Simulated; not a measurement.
# Lu2S4Na2, PBE: a self-consistent calculation at fixed positions

Program: an electronic-structure code (development build), plane waves with its own PAW datasets. The cell is disordered. It was generated, and needn't be a real material.

## Input

Lengths are in Å, energies in eV and positions fractional. Keys for the starting density, mixing and convergence are left out.

```yaml
crystal:
  lattice:
    - [5.943064, 0.527222, -0.335513]
    - [0.254032, 5.547606, -1.110812]
    - [1.315926, -0.196472, 5.35743]
  atoms:
    - { symbol: Lu, position: [0.125978, 0.992169, 0.338287] }
    - { symbol: Lu, position: [0.950047, 0.470199, 0.106715] }
    - { symbol: S, position: [0.177291, 0.462466, 0.60578] }
    - { symbol: S, position: [0.279142, 0.842282, 0.751196] }
    - { symbol: S, position: [0.464823, 0.406102, 0.096749] }
    - { symbol: S, position: [0.595063, 0.901035, 0.38339] }
    - { symbol: Na, position: [0.703326, 0.891389, 0.843215] }
    - { symbol: Na, position: [0.636762, 0.366303, 0.597432] }
kpoints:
  mp_grid: { grid: [3, 4, 4], shift: [0.5, 0.5, 0.5] }
magnetization:
  spin_polarized: false
scf:
  occupations: { method: fermi_dirac }
  lower_state_search: "off"
hamiltonian:
  pseudopotentials: { kind: paw }
  xc: pbe
basis:
  ecutwfc: 420
```

## Result

- Free energy: -36050.7997 eV per cell, -4506.3500 eV per atom (its zero depends on the PAW datasets)
- Energy extrapolated to zero smearing: -36050.7367 eV per cell
- Valence electrons: 92
- k-points at the start of the run: 24
- Spin: not polarised

Electrons near each atom are the smooth valence density's integral over a sphere (radii in Å: Lu 1.40, S 1.32, Na 1.40). The spheres may overlap, only waves up to 11 Å⁻¹ are summed, and the values aren't ionic charges.

| Atom | Electrons |
|---|---|
| Lu 1 | 22.71 |
| Lu 2 | 22.72 |
| S 3 | 5.27 |
| S 4 | 5.26 |
| S 5 | 5.20 |
| S 6 | 5.27 |
| Na 7 | 8.32 |
| Na 8 | 8.41 |

Long-wave Fourier components of the smooth valence density, as its integral over the cell times exp(-iG·r), in electrons:

| h k l | d, Å | Re | Im |
|---|---|---|---|
| 1 0 0 | 5.774 | 21.1 | -2.52 |
| 0 1 0 | 5.433 | -0.89 | -1.03 |
| 0 0 1 | 5.263 | 0.27 | -18.9 |
| 1 0 1 | 4.394 | -2.03 | -11.6 |
| 1 1 0 | 4.390 | -2.53 | -16.1 |
| 0 1 -1 | 4.354 | -16.4 | 4.24 |
| 1 -1 0 | 3.631 | -6.17 | -12.9 |
| 1 0 -1 | 3.527 | 18.1 | 33.6 |
| 1 -1 1 | 3.526 | -28.6 | 6.91 |
| 1 1 -1 | 3.429 | -5.49 | 2.42 |
| 0 1 1 | 3.386 | -22.5 | -1.52 |
| 1 1 1 | 3.316 | -39.5 | 1.50 |
| 2 0 0 | 2.887 | 6.49 | -19.5 |
| 2 0 1 | 2.801 | 8.72 | 5.62 |

This state isn't known to be the ground state.
